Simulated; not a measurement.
# Cl6B2Cs2Na4, PBE: a self-consistent calculation at fixed positions

Program: an electronic-structure code (development build), plane waves with its own PAW datasets. The cell is a known structure type with other elements put in, then strained and with its atoms displaced. It was generated, and needn't be a real material.

## Input

Lengths are in Å, energies in eV and positions fractional. Keys for the starting density, mixing and convergence are left out.

```yaml
crystal:
  lattice:
    - [6.859819, -0.004132, 0.002107]
    - [-0.003824, 6.419022, -0.049405]
    - [0.001885, -0.047736, 6.127639]
  atoms:
    - { symbol: Cl, position: [0.252436, 0.952096, 0.650763] }
    - { symbol: Cl, position: [0.243714, 0.535808, 0.649832] }
    - { symbol: Cl, position: [0.756802, 0.037286, 0.34895] }
    - { symbol: Cl, position: [0.756475, 0.462884, 0.347683] }
    - { symbol: B, position: [0.244039, 0.745386, 0.784605] }
    - { symbol: B, position: [0.757416, 0.24432, 0.208225] }
    - { symbol: Cl, position: [0.252795, 0.748217, 0.031727] }
    - { symbol: Cl, position: [0.743402, 0.250278, 0.973757] }
    - { symbol: Cs, position: [0.747375, 0.748457, 0.863932] }
    - { symbol: Cs, position: [0.251057, 0.249067, 0.126934] }
    - { symbol: Na, position: [0.480773, 0.746152, 0.357132] }
    - { symbol: Na, position: [0.024761, 0.748311, 0.356178] }
    - { symbol: Na, position: [0.977333, 0.24965, 0.647913] }
    - { symbol: Na, position: [0.521615, 0.248151, 0.635568] }
kpoints:
  mp_grid: { grid: [3, 3, 3], shift: [0.0, 0.5, 0.0] }
magnetization:
  spin_polarized: false
scf:
  occupations: { method: fermi_dirac }
  lower_state_search: "off"
hamiltonian:
  pseudopotentials: { kind: paw }
  xc: pbe
basis:
  ecutwfc: 420
```

## Result

- Free energy: -24070.0172 eV per cell, -1719.2869 eV per atom (its zero depends on the PAW datasets)
- Energy extrapolated to zero smearing: -24069.9086 eV per cell
- Valence electrons: 102
- k-points at the start of the run: 14
- Spin: not polarised

Electrons near each atom are the smooth valence density's integral over a sphere (radii in Å: Cl 1.28, B 1.15, Cs 1.40, Na 1.40). The spheres may overlap, only waves up to 11 Å⁻¹ are summed, and the values aren't ionic charges.

| Atom | Electrons |
|---|---|
| Cl 1 | 6.73 |
| Cl 2 | 6.74 |
| Cl 3 | 6.70 |
| Cl 4 | 6.66 |
| B 5 | 5.18 |
| B 6 | 5.18 |
| Cl 7 | 6.81 |
| Cl 8 | 6.92 |
| Cs 9 | 6.74 |
| Cs 10 | 6.74 |
| Na 11 | 8.48 |
| Na 12 | 8.50 |
| Na 13 | 8.48 |
| Na 14 | 8.47 |

Long-wave Fourier components of the smooth valence density, as its integral over the cell times exp(-iG·r), in electrons:

| h k l | d, Å | Re | Im |
|---|---|---|---|
| 1 0 0 | 6.860 | 0.30 | 0.00 |
| 0 1 0 | 6.418 | -0.38 | 0.32 |
| 0 0 1 | 6.127 | -12.2 | -0.08 |
| 1 -1 0 | 4.690 | -13.5 | 0.31 |
| 1 1 0 | 4.684 | 13.1 | 0.20 |
| 1 0 1 | 4.571 | 7.89 | 0.00 |
| 1 0 -1 | 4.568 | -8.14 | -0.09 |
| 0 1 -1 | 4.467 | -9.37 | -0.48 |
| 0 1 1 | 4.398 | 9.58 | -0.36 |
| 1 -1 1 | 3.745 | 1.09 | -0.06 |
| 1 1 -1 | 3.741 | -1.07 | 0.05 |
| 1 -1 -1 | 3.703 | 1.35 | 0.40 |
| 1 1 1 | 3.702 | -0.88 | -0.79 |
| 2 0 0 | 3.430 | -8.08 | -0.14 |

This state isn't known to be the ground state.
